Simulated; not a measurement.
# Al2Cu4Mn2Ag2Hg4Ti2, PBE: a self-consistent calculation at fixed positions

Program: an electronic-structure code (development build), plane waves with its own PAW datasets. The cell is a stack of two films. It was generated, and needn't be a real material.

## Input

Lengths are in Å, energies in eV and positions fractional. Keys for the starting density, mixing and convergence are left out.

```yaml
crystal:
  lattice:
    - [3.987696, -0.069224, -0.133492]
    - [-0.069977, 4.16997, 0.010073]
    - [-0.489667, 0.036553, 15.408793]
  atoms:
    - { symbol: Al, position: [0.047373, 0.537996, 0.045991] }
    - { symbol: Al, position: [0.530509, 0.073674, 0.253657] }
    - { symbol: Cu, position: [0.052913, 0.085192, 0.148425] }
    - { symbol: Cu, position: [0.519734, 0.578697, 0.348568] }
    - { symbol: Cu, position: [0.519411, 0.561578, 0.145674] }
    - { symbol: Cu, position: [0.054409, 0.078395, 0.346253] }
    - { symbol: Mn, position: [0.510316, 0.049406, 0.052823] }
    - { symbol: Mn, position: [0.9955, 0.559811, 0.250824] }
    - { symbol: Ag, position: [0.22278, 0.680102, 0.494946] }
    - { symbol: Ag, position: [0.223373, 0.665341, 0.762486] }
    - { symbol: Hg, position: [0.742545, 0.715869, 0.620443] }
    - { symbol: Hg, position: [0.73297, 0.662751, 0.89229] }
    - { symbol: Hg, position: [0.731372, 0.201332, 0.487733] }
    - { symbol: Hg, position: [0.726073, 0.169233, 0.755764] }
    - { symbol: Ti, position: [0.218106, 0.176441, 0.633166] }
    - { symbol: Ti, position: [0.220165, 0.172842, 0.889181] }
kpoints:
  mp_grid: { grid: [5, 4, 2], shift: [0.0, 0.0, 0.5] }
magnetization:
  spin_polarized: false
scf:
  occupations: { method: fermi_dirac }
  lower_state_search: "off"
hamiltonian:
  pseudopotentials: { kind: paw }
  xc: pbe
basis:
  ecutwfc: 420
```

## Result

- Free energy: -110802.8979 eV per cell, -6925.1811 eV per atom (its zero depends on the PAW datasets)
- Energy extrapolated to zero smearing: -110802.5794 eV per cell
- Valence electrons: 254
- k-points at the start of the run: 20
- Spin: not polarised

Electrons near each atom are the smooth valence density's integral over a sphere (radii in Å: Al 1.40, Cu 1.40, Mn 1.40, Ag 1.40, Hg 1.40, Ti 1.40). The spheres may overlap, only waves up to 11 Å⁻¹ are summed, and the values aren't ionic charges.

| Atom | Electrons |
|---|---|
| Al 1 | 2.15 |
| Al 2 | 2.38 |
| Cu 3 | 18.81 |
| Cu 4 | 18.59 |
| Cu 5 | 18.84 |
| Cu 6 | 18.61 |
| Mn 7 | 14.41 |
| Mn 8 | 14.58 |
| Ag 9 | 18.17 |
| Ag 10 | 18.29 |
| Hg 11 | 18.86 |
| Hg 12 | 18.79 |
| Hg 13 | 18.71 |
| Hg 14 | 18.88 |
| Ti 15 | 10.86 |
| Ti 16 | 10.76 |

Long-wave Fourier components of the smooth valence density, as its integral over the cell times exp(-iG·r), in electrons:

| h k l | d, Å | Re | Im |
|---|---|---|---|
| 0 0 1 | 15.384 | -16.3 | -5.87 |
| 0 0 2 | 7.692 | -19.8 | -2.92 |
| 0 0 3 | 5.128 | -22.0 | -14.6 |
| 0 1 0 | 4.168 | -6.04 | 9.17 |
| 0 1 1 | 4.026 | 0.54 | 0.88 |
| 0 1 -1 | 4.020 | 14.0 | -9.93 |
| 1 0 0 | 3.980 | 0.47 | 7.60 |
| 1 0 -1 | 3.915 | 0.44 | 4.52 |
| 0 0 4 | 3.846 | -23.0 | -7.51 |
| 1 0 1 | 3.793 | -23.5 | -5.73 |
| 0 1 2 | 3.669 | 12.2 | -12.6 |
| 0 1 -2 | 3.660 | 16.2 | 7.09 |
| 1 0 -2 | 3.632 | -19.6 | -0.73 |
| 1 0 2 | 3.444 | -18.3 | 10.8 |

This state isn't known to be the ground state.
